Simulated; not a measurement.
# KAlS2O8, r2SCAN: a self-consistent calculation at fixed positions

Program: an electronic-structure code (development build), plane waves with its own PAW datasets. The cell is strained, with displaced atoms. It was generated, and needn't be a real material. It carries a charge of +1 e.

## Input

Lengths are in Å, energies in eV and positions fractional. Keys for the starting density, mixing and convergence are left out.

```yaml
crystal:
  lattice:
    - [5.040598, -0.0633, 0.032108]
    - [-2.575118, 4.107181, -0.053908]
    - [0.054309, -0.073934, 7.981883]
  atoms:
    - { symbol: K, position: [0.982398, 0.014204, 0.983747] }
    - { symbol: Al, position: [0.992048, 0.985458, 0.501263] }
    - { symbol: S, position: [0.363442, 0.70045, 0.226267] }
    - { symbol: S, position: [0.675093, 0.347336, 0.789613] }
    - { symbol: O, position: [0.328815, 0.682791, 0.015282] }
    - { symbol: O, position: [0.668708, 0.348173, 0.980273] }
    - { symbol: O, position: [0.318506, 0.339649, 0.321301] }
    - { symbol: O, position: [0.65923, 0.006004, 0.299795] }
    - { symbol: O, position: [0.031665, 0.644057, 0.319667] }
    - { symbol: O, position: [0.360051, 0.362738, 0.685173] }
    - { symbol: O, position: [0.989469, 0.679438, 0.699221] }
    - { symbol: O, position: [0.682892, 0.044904, 0.684156] }
kpoints:
  mp_grid: { grid: [4, 5, 3], shift: [0.5, 0.5, 0.0] }
magnetization:
  spin_polarized: false
scf:
  occupations: { method: fermi_dirac }
  lower_state_search: "off"
hamiltonian:
  pseudopotentials: { kind: paw }
  xc: r2scan
total_charge: 1
basis:
  ecutwfc: 500
```

## Result

- Free energy: -8438.6716 eV per cell, -703.2226 eV per atom (its zero depends on the PAW datasets)
- Energy extrapolated to zero smearing: -8438.5555 eV per cell
- Valence electrons: 71
- k-points at the start of the run: 30
- Spin: not polarised

Electrons near each atom are the smooth valence density's integral over a sphere (radii in Å: K 1.40, Al 1.40, S 1.32, O 0.95). The spheres may overlap, only waves up to 11 Å⁻¹ are summed, and the values aren't ionic charges.

| Atom | Electrons |
|---|---|
| K 1 | 7.86 |
| Al 2 | 1.42 |
| S 3 | 7.03 |
| S 4 | 7.07 |
| O 5 | 5.55 |
| O 6 | 5.74 |
| O 7 | 5.50 |
| O 8 | 5.76 |
| O 9 | 5.58 |
| O 10 | 5.45 |
| O 11 | 5.61 |
| O 12 | 5.60 |

Long-wave Fourier components of the smooth valence density, as the integral over the cell of the density times exp(-iG·r), in electrons:

| h k l | d, Å | Re | Im |
|---|---|---|---|
| 0 0 1 | 7.980 | 6.26 | 1.05 |
| 1 -1 0 | 4.336 | -3.45 | 1.39 |
| 1 0 0 | 4.237 | -1.63 | 0.82 |
| 0 1 0 | 4.074 | -2.28 | -0.75 |
| 0 0 2 | 3.990 | -10.8 | 2.47 |
| 1 -1 1 | 3.844 | 8.27 | 2.61 |
| 1 -1 -1 | 3.777 | -8.47 | -2.21 |
| 1 0 1 | 3.744 | -7.65 | 2.73 |
| 1 0 -1 | 3.740 | 7.91 | 0.49 |
| 0 1 -1 | 3.656 | -5.12 | 1.08 |
| 0 1 1 | 3.602 | 6.81 | 0.19 |
| 1 -1 2 | 2.967 | 6.70 | 0.11 |
| 1 0 2 | 2.907 | 2.02 | 1.68 |
| 1 -1 -2 | 2.906 | 1.44 | -0.24 |

This state isn't known to be the ground state.
